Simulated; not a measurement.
# LaS2Rb, r2SCAN: a self-consistent calculation at fixed positions

Program: an electronic-structure code (development build), plane waves with its own PAW datasets. The cell is a known structure type with other elements put in, at an estimated volume. It was generated, and needn't be a real material.

## Input

Lengths are in Å, energies in eV and positions fractional. Keys for the starting density, mixing and convergence are left out.

```yaml
crystal:
  lattice:
    - [2.11121, 3.656723, 0.0]
    - [-2.11121, 3.656723, 0.0]
    - [-2.11121, 1.218904, 7.683044]
  atoms:
    - { symbol: La, position: [0.5, 0.0, 0.5] }
    - { symbol: S, position: [0.2327, 0.5346, 0.6981] }
    - { symbol: S, position: [0.7673, 0.4654, 0.3019] }
    - { symbol: Rb, position: [0.0, 0.0, 0.0] }
kpoints:
  mp_grid: { grid: [5, 5, 3], shift: [0.0, 0.5, 0.5] }
magnetization:
  spin_polarized: false
scf:
  occupations: { method: gaussian, width: 0.0317 }
  lower_state_search: "off"
hamiltonian:
  pseudopotentials: { kind: paw }
  xc: r2scan
basis:
  ecutwfc: 500
```

## Result

- Free energy: -11362.9912 eV per cell, -2840.7478 eV per atom (its zero depends on the PAW datasets)
- Energy extrapolated to zero smearing: -11362.9912 eV per cell
- Valence electrons: 32
- k-points at the start of the run: 24
- Spin: not polarised

Electrons near each atom are the smooth valence density's integral over a sphere (radii in Å: La 1.40, S 1.32, Rb 1.40). The spheres may overlap, only waves up to 11 Å⁻¹ are summed, and the values aren't ionic charges.

| Atom | Electrons |
|---|---|
| La 1 | 8.16 |
| S 2 | 5.40 |
| S 3 | 5.40 |
| Rb 4 | 7.48 |

Long-wave Fourier components of the smooth valence density, as its integral over the cell times exp(-iG·r), in electrons:

| h k l | d, Å | Re | Im |
|---|---|---|---|
| 0 0 1 | 7.683 | -4.87 | 0.00 |
| 0 0 2 | 3.841 | 4.95 | 0.00 |
| 0 1 1 | 3.612 | 0.73 | 0.00 |
| 1 1 0 | 3.612 | 0.73 | 0.00 |
| 1 0 0 | 3.612 | 0.73 | 0.00 |
| 0 1 0 | 3.486 | 3.30 | 0.00 |
| 1 0 -1 | 3.486 | 3.30 | 0.00 |
| 1 1 1 | 3.486 | 3.30 | 0.00 |
| 0 1 2 | 3.087 | 13.7 | 0.00 |
| 1 0 1 | 3.087 | 13.7 | 0.00 |
| 1 1 -1 | 3.087 | 13.7 | 0.00 |
| 0 1 -1 | 2.865 | 2.80 | 0.00 |
| 1 0 -2 | 2.865 | 2.80 | 0.00 |
| 1 1 2 | 2.865 | 2.80 | 0.00 |

This state isn't known to be the ground state.
